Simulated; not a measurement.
# Cu4Si2Zn2S8, r2SCAN: a self-consistent calculation at fixed positions

Program: an electronic-structure code (development build), plane waves with its own PAW datasets. The cell is a known structure type with other elements put in, at an estimated volume. It was generated, and needn't be a real material.

## Input

Lengths are in Å, energies in eV and positions fractional. Keys for the starting density, mixing and convergence are left out.

```yaml
crystal:
  lattice:
    - [7.543125, 0.0, 0.0]
    - [0.0, 6.431055, 0.0]
    - [0.0, 0.0, 6.162762]
  atoms:
    - { symbol: Cu, position: [0.25258, 0.17753, 0.4935] }
    - { symbol: Cu, position: [0.24742, 0.82247, 0.9935] }
    - { symbol: Cu, position: [0.74742, 0.17753, 0.4935] }
    - { symbol: Cu, position: [0.75258, 0.82247, 0.9935] }
    - { symbol: Si, position: [0.0, 0.3227, 0.0001] }
    - { symbol: Si, position: [0.5, 0.6773, 0.5001] }
    - { symbol: Zn, position: [0.0, 0.6544, 0.5008] }
    - { symbol: Zn, position: [0.5, 0.3456, 0.0008] }
    - { symbol: S, position: [0.2286, 0.1643, 0.121] }
    - { symbol: S, position: [0.2714, 0.8357, 0.621] }
    - { symbol: S, position: [0.7714, 0.1643, 0.121] }
    - { symbol: S, position: [0.7286, 0.8357, 0.621] }
    - { symbol: S, position: [0.0, 0.3083, 0.6574] }
    - { symbol: S, position: [0.5, 0.6917, 0.1574] }
    - { symbol: S, position: [0.0, 0.6368, 0.1078] }
    - { symbol: S, position: [0.5, 0.3632, 0.6078] }
kpoints:
  mp_grid: { grid: [3, 3, 3], shift: [0.5, 0.0, 0.0] }
magnetization:
  spin_polarized: false
scf:
  occupations: { method: gaussian, width: 0.0448 }
  lower_state_search: "off"
hamiltonian:
  pseudopotentials: { kind: paw }
  xc: r2scan
basis:
  ecutwfc: 500
```

## Result

- Free energy: -41711.4536 eV per cell, -2606.9658 eV per atom (its zero depends on the PAW datasets)
- Energy extrapolated to zero smearing: -41711.4536 eV per cell
- Valence electrons: 156
- k-points at the start of the run: 8
- Spin: not polarised

Electrons near each atom are the smooth valence density's integral over a sphere (radii in Å: Cu 1.40, Si 1.40, Zn 1.40, S 1.32). The spheres may overlap, only waves up to 11 Å⁻¹ are summed, and the values aren't ionic charges.

| Atom | Electrons |
|---|---|
| Cu 1 | 18.71 |
| Cu 2 | 18.71 |
| Cu 3 | 18.71 |
| Cu 4 | 18.71 |
| Si 5 | 4.13 |
| Si 6 | 4.13 |
| Zn 7 | 11.17 |
| Zn 8 | 11.17 |
| S 9 | 5.54 |
| S 10 | 5.54 |
| S 11 | 5.54 |
| S 12 | 5.54 |
| S 13 | 5.59 |
| S 14 | 5.59 |
| S 15 | 5.57 |
| S 16 | 5.57 |

Long-wave Fourier components of the smooth valence density, as its integral over the cell times exp(-iG·r), in electrons:

| h k l | d, Å | Re | Im |
|---|---|---|---|
| 0 1 0 | 6.431 | 16.5 | 0.00 |
| 1 1 0 | 4.894 | 0.00 | 10.0 |
| 1 -1 0 | 4.894 | 0.00 | -10.0 |
| 1 0 1 | 4.772 | -10.9 | 0.35 |
| 1 0 -1 | 4.772 | -10.9 | -0.35 |
| 0 1 1 | 4.450 | -1.88 | 38.5 |
| 0 1 -1 | 4.450 | 1.88 | 38.5 |
| 1 1 1 | 3.833 | 8.05 | 0.04 |
| 1 1 -1 | 3.833 | 8.05 | -0.04 |
| 1 -1 1 | 3.833 | 8.05 | 0.04 |
| 1 -1 -1 | 3.833 | 8.05 | -0.04 |
| 2 0 0 | 3.772 | -41.4 | 0.00 |
| 2 1 0 | 3.253 | -49.5 | 0.00 |
| 2 -1 0 | 3.253 | -49.5 | 0.00 |

This state isn't known to be the ground state.
